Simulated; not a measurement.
# Y4Co2Si6, a composed functional: a self-consistent calculation at fixed positions

Program: an electronic-structure code (development build), plane waves with its own PAW datasets. The cell is disordered. It was generated, and needn't be a real material.

## Input

Lengths are in Å, energies in eV and positions fractional. Keys for the starting density, mixing and convergence are left out.

```yaml
crystal:
  lattice:
    - [5.968496, 0.288291, -0.50776]
    - [0.024474, 7.000711, -0.918892]
    - [-0.396011, 0.241048, 5.91534]
  atoms:
    - { symbol: "Y", position: [0.795242, 0.419288, 0.581999] }
    - { symbol: "Y", position: [0.280962, 0.598811, 0.579631] }
    - { symbol: "Y", position: [0.39675, 0.835206, 0.079519] }
    - { symbol: Co, position: [0.840596, 0.207208, 0.142664] }
    - { symbol: Co, position: [0.68352, 0.914509, 0.520252] }
    - { symbol: Si, position: [0.491508, 0.179211, 0.31972] }
    - { symbol: Si, position: [0.125755, 0.253319, 0.901561] }
    - { symbol: Si, position: [0.941532, 0.940043, 0.88] }
    - { symbol: Si, position: [0.51226, 0.255878, 0.850105] }
    - { symbol: Si, position: [0.367128, 0.451879, 0.141617] }
    - { symbol: Si, position: [0.216417, 0.996689, 0.651099] }
    - { symbol: "Y", position: [0.904728, 0.612492, 0.113365] }
kpoints:
  mp_grid: { grid: [3, 3, 3], shift: [0.5, 0.0, 0.0] }
magnetization:
  spin_polarized: false
scf:
  occupations: { method: fermi_dirac, width: 0.0185 }
  lower_state_search: "off"
hamiltonian:
  pseudopotentials: { kind: paw }
  xc: { exchange: r2scan, correlation: pbe }
basis:
  ecutwfc: 500
```

## Result

- Free energy: -29529.8287 eV per cell, -2460.8191 eV per atom (its zero depends on the PAW datasets)
- Energy extrapolated to zero smearing: -29529.8212 eV per cell
- Valence electrons: 102
- k-points at the start of the run: 14
- Spin: not polarised

Electrons near each atom are the smooth valence density's integral over a sphere (radii in Å: Y 1.40, Co 1.39, Si 1.40). The spheres may overlap, only waves up to 11 Å⁻¹ are summed, and the values aren't ionic charges.

| Atom | Electrons |
|---|---|
| Y 1 | 8.97 |
| Y 2 | 8.91 |
| Y 3 | 8.96 |
| Co 4 | 16.63 |
| Co 5 | 16.31 |
| Si 6 | 3.49 |
| Si 7 | 3.76 |
| Si 8 | 3.49 |
| Si 9 | 3.47 |
| Si 10 | 3.74 |
| Si 11 | 3.40 |
| Y 12 | 8.91 |

Long-wave Fourier components of the smooth valence density, as its integral over the cell times exp(-iG·r), in electrons:

| h k l | d, Å | Re | Im |
|---|---|---|---|
| 0 1 0 | 7.024 | 4.29 | -1.25 |
| 1 0 0 | 5.923 | 0.77 | 21.0 |
| 0 0 1 | 5.848 | -1.67 | -8.22 |
| 0 1 -1 | 4.686 | 4.32 | -8.28 |
| 1 1 0 | 4.643 | 3.39 | -0.55 |
| 1 0 -1 | 4.498 | 1.92 | -3.08 |
| 1 -1 0 | 4.421 | -20.1 | 18.9 |
| 0 1 1 | 4.324 | -7.82 | -11.5 |
| 1 1 -1 | 3.973 | 13.9 | -8.04 |
| 1 0 1 | 3.890 | 19.2 | -10.2 |
| 1 -1 -1 | 3.626 | -8.72 | -18.1 |
| 0 2 0 | 3.512 | -2.07 | 5.00 |
| 1 -1 1 | 3.435 | -0.66 | 0.44 |
| 1 1 1 | 3.372 | 7.12 | -15.7 |

This state isn't known to be the ground state.
